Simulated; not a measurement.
# Sc3OsC4, PBE: a self-consistent calculation at fixed positions

Program: an electronic-structure code (development build), plane waves with its own PAW datasets. The cell matches entry 4302611 of the Crystallography Open Database, at 1.042 times its volume per atom.

## Input

Lengths are in Å, energies in eV and positions fractional. Keys for the starting density, mixing and convergence are left out.

```yaml
crystal:
  lattice:
    - [0.0, 4.541331, 0.0]
    - [3.373099, 0.0, 0.0]
    - [1.68655, 2.270665, -6.263922]
  atoms:
    - { symbol: Sc, position: [0.5, 0.0, 0.0] }
    - { symbol: Sc, position: [0.19096, 0.19096, 0.61808] }
    - { symbol: Sc, position: [0.80904, 0.80904, 0.38192] }
    - { symbol: Os, position: [0.0, 0.5, 0.0] }
    - { symbol: C, position: [0.53279, 0.37139, 0.25722] }
    - { symbol: C, position: [0.20999, 0.37139, 0.25722] }
    - { symbol: C, position: [0.46721, 0.62861, 0.74278] }
    - { symbol: C, position: [0.79001, 0.62861, 0.74278] }
kpoints:
  mp_grid: { grid: [4, 6, 3], shift: [0.0, 0.5, 0.5] }
magnetization:
  spin_polarized: false
scf:
  occupations: { method: fermi_dirac, width: 0.1043 }
  lower_state_search: "off"
hamiltonian:
  pseudopotentials: { kind: paw }
  xc: pbe
basis:
  ecutwfc: 420
```

## Result

- Free energy: -18799.2697 eV per cell, -2349.9087 eV per atom (its zero depends on the PAW datasets)
- Energy extrapolated to zero smearing: -18799.2268 eV per cell
- Valence electrons: 65
- k-points at the start of the run: 36
- Spin: not polarised

Electrons near each atom are the smooth valence density's integral over a sphere (radii in Å: Sc 1.40, Os 1.40, C 1.06). The spheres may overlap, only waves up to 11 Å⁻¹ are summed, and the values aren't ionic charges.

| Atom | Electrons |
|---|---|
| Sc 1 | 9.93 |
| Sc 2 | 9.81 |
| Sc 3 | 9.81 |
| Os 4 | 15.03 |
| C 5 | 4.07 |
| C 6 | 4.07 |
| C 7 | 4.07 |
| C 8 | 4.07 |

Long-wave Fourier components of the smooth valence density, as its integral over the cell times exp(-iG·r), in electrons:

| h k l | d, Å | Re | Im |
|---|---|---|---|
| 0 0 1 | 6.264 | 8.79 | 0.00 |
| 1 0 0 | 4.269 | 5.29 | 0.00 |
| 1 0 1 | 4.269 | 5.29 | 0.00 |
| 0 1 0 | 3.257 | -5.12 | 0.00 |
| 0 1 1 | 3.257 | -5.12 | 0.00 |
| 0 0 2 | 3.132 | 7.50 | 0.00 |
| 1 0 2 | 3.074 | -5.00 | 0.00 |
| 1 0 -1 | 3.074 | -5.01 | 0.00 |
| 1 1 1 | 2.708 | 2.20 | 0.00 |
| 1 -1 0 | 2.708 | 2.20 | 0.00 |
| 0 1 2 | 2.624 | -6.00 | 0.00 |
| 0 1 -1 | 2.624 | -6.00 | 0.00 |
| 1 -1 -1 | 2.486 | -20.6 | 0.00 |
| 1 1 0 | 2.486 | -20.6 | 0.00 |

This state isn't known to be the ground state.
